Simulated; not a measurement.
# Ge2Os4Ce2, a composed functional: a self-consistent calculation at fixed positions

Program: an electronic-structure code (development build), plane waves with its own PAW datasets. The cell is a known structure type with other elements put in, at an estimated volume. It was generated, and needn't be a real material.

## Input

Lengths are in Å, energies in eV and positions fractional. Keys for the starting density, mixing and convergence are left out.

```yaml
crystal:
  lattice:
    - [4.121336, 0.0, 0.0]
    - [2.060668, -9.040567, 0.0]
    - [0.0, 0.0, -4.148055]
  atoms:
    - { symbol: Ge, position: [0.3203, 0.3594, 0.75] }
    - { symbol: Ge, position: [0.6797, 0.6406, 0.25] }
    - { symbol: Os, position: [0.75019, 0.49962, 0.75] }
    - { symbol: Os, position: [0.24981, 0.50038, 0.25] }
    - { symbol: Ce, position: [0.09897, 0.80206, 0.75] }
    - { symbol: Ce, position: [0.90103, 0.19794, 0.25] }
    - { symbol: Os, position: [0.45339, 0.09322, 0.75] }
    - { symbol: Os, position: [0.54661, 0.90678, 0.25] }
kpoints:
  mp_grid: { grid: [5, 2, 4], shift: [0.5, 0.0, 0.0] }
magnetization:
  spin_polarized: false
scf:
  occupations: { method: gaussian, width: 0.0261 }
  lower_state_search: "off"
hamiltonian:
  pseudopotentials: { kind: paw }
  xc: { exchange: { slater: 0.12, b88: 0.88 }, correlation: vwn5 }
basis:
  ecutwfc: 420
```

## Result

- Free energy: -67784.4698 eV per cell, -8473.0587 eV per atom (its zero depends on the PAW datasets)
- Energy extrapolated to zero smearing: -67784.4669 eV per cell
- Valence electrons: 116
- k-points at the start of the run: 18
- Spin: not polarised

Electrons near each atom are the smooth valence density's integral over a sphere (radii in Å: Ge 1.40, Os 1.40, Ce 1.40). The spheres may overlap, only waves up to 11 Å⁻¹ are summed, and the values aren't ionic charges.

| Atom | Electrons |
|---|---|
| Ge 1 | 13.83 |
| Ge 2 | 13.83 |
| Os 3 | 15.14 |
| Os 4 | 15.14 |
| Ce 5 | 9.39 |
| Ce 6 | 9.39 |
| Os 7 | 14.94 |
| Os 8 | 14.94 |

Long-wave Fourier components of the smooth valence density, as its integral over the cell times exp(-iG·r), in electrons:

| h k l | d, Å | Re | Im |
|---|---|---|---|
| 0 1 0 | 9.041 | -15.1 | 0.00 |
| 0 2 0 | 4.520 | 17.7 | 0.00 |
| 1 0 0 | 4.018 | -20.7 | 0.00 |
| 1 1 0 | 4.018 | -20.7 | 0.00 |
| 0 1 1 | 3.770 | 17.3 | 0.00 |
| 0 1 -1 | 3.770 | -17.3 | 0.00 |
| 1 2 0 | 3.402 | 3.78 | 0.00 |
| 1 -1 0 | 3.402 | 3.78 | 0.00 |
| 0 2 1 | 3.056 | -7.87 | 0.00 |
| 0 2 -1 | 3.056 | 7.87 | 0.00 |
| 0 3 0 | 3.014 | -12.5 | 0.00 |
| 1 0 1 | 2.886 | 9.65 | 0.00 |
| 1 0 -1 | 2.886 | -9.65 | 0.00 |
| 1 1 1 | 2.886 | -9.64 | 0.00 |

This state isn't known to be the ground state.
